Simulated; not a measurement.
# Fe2Cu3S2O2, a composed functional: a self-consistent calculation at fixed positions

Program: an electronic-structure code (development build), plane waves with its own PAW datasets. The cell is a known structure type with other elements put in, at an estimated volume. It was generated, and needn't be a real material.

## Input

Lengths are in Å, energies in eV and positions fractional. Keys for the starting density, mixing and convergence are left out.

```yaml
crystal:
  lattice:
    - [0.0, 3.522408, 0.0]
    - [3.522408, 0.0, 0.0]
    - [1.761204, 1.761204, -8.184881]
  atoms:
    - { symbol: Fe, position: [0.5921, 0.5921, 0.8158] }
    - { symbol: Fe, position: [0.4079, 0.4079, 0.1842] }
    - { symbol: Cu, position: [0.0, 0.0, 0.0] }
    - { symbol: S, position: [0.171, 0.171, 0.658] }
    - { symbol: S, position: [0.829, 0.829, 0.342] }
    - { symbol: Cu, position: [0.25, 0.75, 0.5] }
    - { symbol: Cu, position: [0.75, 0.25, 0.5] }
    - { symbol: O, position: [0.0, 0.5, 0.0] }
    - { symbol: O, position: [0.5, 0.0, 0.0] }
kpoints:
  mp_grid: { grid: [3, 3, 1], shift: [0, 0, 0] }
magnetization:
  spin_polarized: false
scf:
  occupations: { method: gaussian, width: 0.107 }
hamiltonian:
  pseudopotentials: { kind: paw }
  xc:
    exchange: pbe
    correlation: pbe
    exx: { coeff: 0.192, omega: 0.135 }
basis:
  ecutwfc: 420
```

## Result

The hybrid ran on the mesh above. Its free energy and density were then corrected to a 5×5×3 mesh, by adding the change that a PBE run showed between the two meshes.

- Free energy: -31760.6054 eV per cell, -3528.9562 eV per atom (its zero depends on the PAW datasets)
- Valence electrons: 113
- k-points at the start of the run: 4
- Spin: not polarised

Electrons near each atom are the smooth valence density's integral over a sphere (radii in Å: Fe 1.40, Cu 1.40, S 1.32, O 0.95). The spheres may overlap, only waves up to 11 Å⁻¹ are summed, and the values aren't ionic charges.

| Atom | Electrons |
|---|---|
| Fe 1 | 14.98 |
| Fe 2 | 14.98 |
| Cu 3 | 20.72 |
| S 4 | 5.79 |
| S 5 | 5.79 |
| Cu 6 | 19.52 |
| Cu 7 | 19.52 |
| O 8 | 5.82 |
| O 9 | 5.82 |

Long-wave Fourier components of the smooth valence density, as its integral over the cell times exp(-iG·r), in electrons:

| h k l | d, Å | Re | Im |
|---|---|---|---|
| 0 0 1 | 8.185 | -0.39 | 0.00 |
| 0 0 2 | 4.092 | 38.3 | 0.00 |
| 0 1 0 | 3.444 | -1.91 | 0.00 |
| 0 1 1 | 3.444 | -1.96 | 0.00 |
| 1 0 0 | 3.444 | -1.91 | 0.00 |
| 1 0 1 | 3.444 | -1.96 | 0.00 |
| 0 1 2 | 2.959 | 13.0 | 0.00 |
| 0 1 -1 | 2.959 | 13.0 | 0.00 |
| 1 0 2 | 2.959 | 13.0 | 0.00 |
| 1 0 -1 | 2.959 | 13.0 | 0.00 |
| 0 0 3 | 2.728 | -21.8 | 0.00 |
| 1 1 1 | 2.491 | 2.67 | 0.00 |
| 1 -1 0 | 2.491 | 2.73 | 0.00 |
| 0 1 3 | 2.398 | 33.9 | 0.00 |

This state isn't known to be the ground state.
